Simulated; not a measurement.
# O6NiSr2Mo, PBE: a self-consistent calculation at fixed positions

Program: an electronic-structure code (development build), plane waves with its own PAW datasets. The cell is strained, with displaced atoms. It was generated, and needn't be a real material.

## Input

Lengths are in Å, energies in eV and positions fractional. Keys for the starting density, mixing and convergence are left out.

```yaml
crystal:
  lattice:
    - [-0.097955, 3.8675, 4.045213]
    - [3.925676, -0.049082, 3.99634]
    - [3.858032, 3.750984, 0.018562]
  atoms:
    - { symbol: O, position: [0.772271, 0.231482, 0.245947] }
    - { symbol: O, position: [0.254198, 0.756349, 0.241888] }
    - { symbol: O, position: [0.243319, 0.758753, 0.759803] }
    - { symbol: O, position: [0.7267, 0.271833, 0.754343] }
    - { symbol: O, position: [0.25374, 0.247603, 0.743736] }
    - { symbol: O, position: [0.752446, 0.769343, 0.231916] }
    - { symbol: Ni, position: [0.494362, 0.518802, 0.500856] }
    - { symbol: Sr, position: [0.264038, 0.238533, 0.240695] }
    - { symbol: Sr, position: [0.741698, 0.753831, 0.754209] }
    - { symbol: Mo, position: [0.992806, 0.997874, 0.008788] }
kpoints:
  mp_grid: { grid: [4, 4, 4], shift: [0.0, 0.0, 0.0] }
magnetization:
  spin_polarized: false
scf:
  occupations: { method: fermi_dirac }
  lower_state_search: "off"
hamiltonian:
  pseudopotentials: { kind: paw }
  xc: pbe
basis:
  ecutwfc: 420
```

## Result

- Free energy: -21295.0775 eV per cell, -2129.5078 eV per atom (its zero depends on the PAW datasets)
- Energy extrapolated to zero smearing: -21295.0010 eV per cell
- Valence electrons: 88
- k-points at the start of the run: 36
- Spin: not polarised

Electrons near each atom are the smooth valence density's integral over a sphere (radii in Å: O 0.95, Ni 1.38, Sr 1.40, Mo 1.40). The spheres may overlap, only waves up to 11 Å⁻¹ are summed, and the values aren't ionic charges.

| Atom | Electrons |
|---|---|
| O 1 | 5.74 |
| O 2 | 5.74 |
| O 3 | 5.73 |
| O 4 | 5.72 |
| O 5 | 5.67 |
| O 6 | 5.74 |
| Ni 7 | 18.23 |
| Sr 8 | 8.05 |
| Sr 9 | 8.03 |
| Mo 10 | 13.76 |

Long-wave Fourier components of the smooth valence density, as its integral over the cell times exp(-iG·r), in electrons:

| h k l | d, Å | Re | Im |
|---|---|---|---|
| 1 0 0 | 4.637 | -6.26 | -0.22 |
| 0 1 0 | 4.561 | -3.43 | 1.96 |
| 1 1 1 | 4.482 | -4.85 | 1.36 |
| 0 0 1 | 4.453 | -3.54 | -0.36 |
| 1 1 0 | 4.011 | 22.5 | -0.49 |
| 0 1 1 | 3.938 | 22.5 | -3.40 |
| 1 0 1 | 3.831 | 22.3 | -0.46 |
| 1 0 -1 | 2.820 | 20.0 | 2.47 |
| 1 -1 0 | 2.806 | 20.1 | 1.56 |
| 1 2 1 | 2.800 | 19.6 | -2.60 |
| 2 1 1 | 2.794 | 19.8 | -1.29 |
| 0 1 -1 | 2.747 | 19.6 | 1.46 |
| 1 1 2 | 2.689 | 19.1 | -0.07 |
| 2 1 0 | 2.430 | -6.23 | 1.17 |

This state isn't known to be the ground state.
